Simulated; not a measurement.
# Ba2Au4B8, r2SCAN: a self-consistent calculation at fixed positions

Program: an electronic-structure code (development build), plane waves with its own PAW datasets. The cell is a known structure type with other elements put in, then strained and with its atoms displaced. It was generated, and needn't be a real material.

## Input

Lengths are in Å, energies in eV and positions fractional. Keys for the starting density, mixing and convergence are left out.

```yaml
crystal:
  lattice:
    - [-0.003354, 6.390111, 0.002529]
    - [6.396393, -0.003354, 0.001249]
    - [3.195524, 3.191363, -5.091556]
  atoms:
    - { symbol: Ba, position: [0.35479, 0.120635, 0.764683] }
    - { symbol: Ba, position: [0.629622, 0.853469, 0.261879] }
    - { symbol: Au, position: [0.489397, 0.496047, 0.011132] }
    - { symbol: Au, position: [0.002378, 0.491183, 0.501406] }
    - { symbol: Au, position: [0.00625, 0.499124, 0.002867] }
    - { symbol: Au, position: [0.004879, 0.026463, 0.479567] }
    - { symbol: B, position: [0.326924, 0.454244, 0.343882] }
    - { symbol: B, position: [0.986878, 0.324391, 0.831391] }
    - { symbol: B, position: [0.821553, 0.181928, 0.341594] }
    - { symbol: B, position: [0.67085, 0.839748, 0.842887] }
    - { symbol: B, position: [0.653284, 0.551273, 0.653534] }
    - { symbol: B, position: [0.024193, 0.695845, 0.154923] }
    - { symbol: B, position: [0.199342, 0.813318, 0.656837] }
    - { symbol: B, position: [0.320781, 0.16639, 0.145286] }
kpoints:
  mp_grid: { grid: [4, 4, 4], shift: [0.0, 0.5, 0.0] }
magnetization:
  spin_polarized: false
scf:
  occupations: { method: cold, width: 0.0164 }
  lower_state_search: "off"
hamiltonian:
  pseudopotentials: { kind: paw }
  xc: r2scan
basis:
  ecutwfc: 500
```

## Result

- Free energy: -65812.8600 eV per cell, -4700.9186 eV per atom (its zero depends on the PAW datasets)
- Energy extrapolated to zero smearing: -65812.8600 eV per cell
- Valence electrons: 120
- k-points at the start of the run: 32
- Spin: not polarised

Electrons near each atom are the smooth valence density's integral over a sphere (radii in Å: Ba 1.40, Au 1.40, B 1.15). The spheres may overlap, only waves up to 11 Å⁻¹ are summed, and the values aren't ionic charges.

| Atom | Electrons |
|---|---|
| Ba 1 | 7.60 |
| Ba 2 | 7.59 |
| Au 3 | 18.84 |
| Au 4 | 18.67 |
| Au 5 | 18.67 |
| Au 6 | 18.64 |
| B 7 | 3.29 |
| B 8 | 3.03 |
| B 9 | 3.24 |
| B 10 | 2.84 |
| B 11 | 2.86 |
| B 12 | 2.96 |
| B 13 | 2.78 |
| B 14 | 3.11 |

Long-wave Fourier components of the smooth valence density, as its integral over the cell times exp(-iG·r), in electrons:

| h k l | d, Å | Re | Im |
|---|---|---|---|
| 0 1 0 | 5.418 | -25.2 | -3.12 |
| 0 1 1 | 5.416 | -24.2 | 2.07 |
| 1 0 0 | 5.415 | 25.1 | -3.37 |
| 1 0 1 | 5.411 | -23.6 | -3.00 |
| 0 0 1 | 5.093 | 0.20 | -3.15 |
| 1 -1 0 | 4.523 | 1.79 | 4.83 |
| 1 1 1 | 4.518 | 0.97 | 2.60 |
| 1 -1 -1 | 3.382 | -7.24 | 0.29 |
| 1 -1 1 | 3.382 | 7.60 | -5.51 |
| 1 1 0 | 3.381 | -8.56 | -2.56 |
| 1 1 2 | 3.379 | 7.56 | 0.35 |
| 0 2 1 | 3.198 | 1.59 | 1.75 |
| 2 0 1 | 3.195 | -0.14 | -0.80 |
| 0 1 -1 | 3.000 | -24.1 | 2.04 |

This state isn't known to be the ground state.
